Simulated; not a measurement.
# K2H8Be2, r2SCAN: a self-consistent calculation at fixed positions

Program: an electronic-structure code (development build), plane waves with its own PAW datasets. The cell is a known structure type with other elements put in, at an estimated volume. It was generated, and needn't be a real material.

## Input

Lengths are in Å, energies in eV and positions fractional. Keys for the starting density, mixing and convergence are left out.

```yaml
crystal:
  lattice:
    - [0.0, 5.260824, 0.0]
    - [5.260824, 0.0, 0.0]
    - [2.630412, 2.630412, -6.119744]
  atoms:
    - { symbol: K, position: [0.375, 0.125, 0.75] }
    - { symbol: K, position: [0.625, 0.875, 0.25] }
    - { symbol: H, position: [0.8952, 0.7999, 0.9182] }
    - { symbol: H, position: [0.2999, 0.1866, 0.4182] }
    - { symbol: H, position: [0.6866, 0.2819, 0.9182] }
    - { symbol: H, position: [0.7819, 0.3952, 0.4182] }
    - { symbol: H, position: [0.1048, 0.2001, 0.0818] }
    - { symbol: H, position: [0.7001, 0.8134, 0.5818] }
    - { symbol: H, position: [0.3134, 0.7181, 0.0818] }
    - { symbol: H, position: [0.2181, 0.6048, 0.5818] }
    - { symbol: Be, position: [0.875, 0.625, 0.75] }
    - { symbol: Be, position: [0.125, 0.375, 0.25] }
kpoints:
  mp_grid: { grid: [4, 4, 3], shift: [0.5, 0.5, 0.5] }
magnetization:
  spin_polarized: false
scf:
  occupations: { method: fermi_dirac, width: 0.0165 }
  lower_state_search: "off"
hamiltonian:
  pseudopotentials: { kind: paw }
  xc: r2scan
basis:
  ecutwfc: 500
```

## Result

- Free energy: -3393.1570 eV per cell, -282.7631 eV per atom (its zero depends on the PAW datasets)
- Energy extrapolated to zero smearing: -3393.1549 eV per cell
- Valence electrons: 30
- k-points at the start of the run: 24
- Spin: not polarised

Electrons near each atom are the smooth valence density's integral over a sphere (radii in Å: K 1.40, H 0.66, Be 1.31). The spheres may overlap, only waves up to 11 Å⁻¹ are summed, and the values aren't ionic charges.

| Atom | Electrons |
|---|---|
| K 1 | 7.87 |
| K 2 | 7.87 |
| H 3 | 0.58 |
| H 4 | 0.58 |
| H 5 | 0.58 |
| H 6 | 0.58 |
| H 7 | 0.58 |
| H 8 | 0.58 |
| H 9 | 0.58 |
| H 10 | 0.58 |
| Be 11 | 1.38 |
| Be 12 | 1.38 |

Long-wave Fourier components of the smooth valence density, as its integral over the cell times exp(-iG·r), in electrons:

| h k l | d, Å | Re | Im |
|---|---|---|---|
| 0 1 0 | 4.833 | 7.57 | 0.00 |
| 0 1 1 | 4.833 | 7.57 | 0.00 |
| 1 0 0 | 4.833 | -7.57 | 0.00 |
| 1 0 1 | 4.833 | 7.57 | 0.00 |
| 0 1 2 | 3.224 | -5.09 | 0.00 |
| 0 1 -1 | 3.224 | -5.09 | 0.00 |
| 1 0 2 | 3.224 | 5.09 | 0.00 |
| 1 0 -1 | 3.224 | -5.09 | 0.00 |
| 1 1 0 | 3.179 | -11.4 | 0.00 |
| 1 1 2 | 3.179 | 11.4 | 0.00 |
| 1 -1 1 | 3.179 | 11.4 | 0.00 |
| 1 -1 -1 | 3.179 | -11.4 | 0.00 |
| 0 0 2 | 3.060 | -8.36 | 0.00 |
| 0 2 1 | 2.630 | 7.50 | 0.00 |

This state isn't known to be the ground state.
